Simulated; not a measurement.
# Ba2S6Ta2, PBE: a self-consistent calculation at fixed positions

Program: an electronic-structure code (development build), plane waves with its own PAW datasets. The cell matches entry 4343774 of the Crystallography Open Database, at 1.034 times its volume per atom.

## Input

Lengths are in Å, energies in eV and positions fractional. Keys for the starting density, mixing and convergence are left out.

```yaml
crystal:
  lattice:
    - [6.923513, 0.0, 0.0]
    - [-3.461756, 5.995938, 0.0]
    - [0.0, 0.0, 5.809036]
  atoms:
    - { symbol: Ba, position: [0.3333, 0.6667, 0.75] }
    - { symbol: Ba, position: [0.6666, 0.3333, 0.25] }
    - { symbol: S, position: [0.1686, 0.3372, 0.25] }
    - { symbol: S, position: [0.8314, 0.1686, 0.75] }
    - { symbol: S, position: [0.6628, 0.8314, 0.25] }
    - { symbol: S, position: [0.8314, 0.6628, 0.75] }
    - { symbol: S, position: [0.1686, 0.8314, 0.25] }
    - { symbol: S, position: [0.3372, 0.1686, 0.75] }
    - { symbol: Ta, position: [0.0, 0.0, 0.0] }
    - { symbol: Ta, position: [0.0, 0.0, 0.5] }
kpoints:
  mp_grid: { grid: [3, 3, 3], shift: [0.0, 0.0, 0.5] }
magnetization:
  spin_polarized: false
scf:
  occupations: { method: methfessel_paxton, width: 0.0295 }
  lower_state_search: "off"
hamiltonian:
  pseudopotentials: { kind: paw }
  xc: pbe
basis:
  ecutwfc: 420
```

## Result

- Free energy: -37191.0232 eV per cell, -3719.1023 eV per atom (its zero depends on the PAW datasets)
- Energy extrapolated to zero smearing: -37191.0225 eV per cell
- Valence electrons: 82
- k-points at the start of the run: 8
- Spin: not polarised

Electrons near each atom are the smooth valence density's integral over a sphere (radii in Å: Ba 1.40, S 1.32, Ta 1.40). The spheres may overlap, only waves up to 11 Å⁻¹ are summed, and the values aren't ionic charges.

| Atom | Electrons |
|---|---|
| Ba 1 | 7.29 |
| Ba 2 | 7.29 |
| S 3 | 5.43 |
| S 4 | 5.43 |
| S 5 | 5.43 |
| S 6 | 5.43 |
| S 7 | 5.43 |
| S 8 | 5.43 |
| Ta 9 | 11.28 |
| Ta 10 | 11.28 |

Long-wave Fourier components of the smooth valence density, as its integral over the cell times exp(-iG·r), in electrons:

| h k l | d, Å | Re | Im |
|---|---|---|---|
| 1 -1 0 | 5.996 | 18.6 | 0.00 |
| 1 0 0 | 5.996 | 18.6 | 0.00 |
| 0 1 0 | 5.996 | 18.6 | 0.00 |
| 1 -1 1 | 4.172 | -2.17 | 0.00 |
| 1 -1 -1 | 4.172 | 2.17 | 0.00 |
| 1 0 1 | 4.172 | 2.17 | 0.00 |
| 1 0 -1 | 4.172 | -2.17 | 0.00 |
| 0 1 1 | 4.172 | -2.18 | 0.00 |
| 0 1 -1 | 4.172 | 2.18 | 0.00 |
| 2 -1 0 | 3.462 | 17.0 | 0.01 |
| 1 -2 0 | 3.462 | 17.0 | 0.00 |
| 1 1 0 | 3.462 | 17.0 | 0.00 |
| 2 -2 0 | 2.998 | 1.70 | 0.00 |
| 2 0 0 | 2.998 | 1.70 | 0.00 |

This state isn't known to be the ground state.
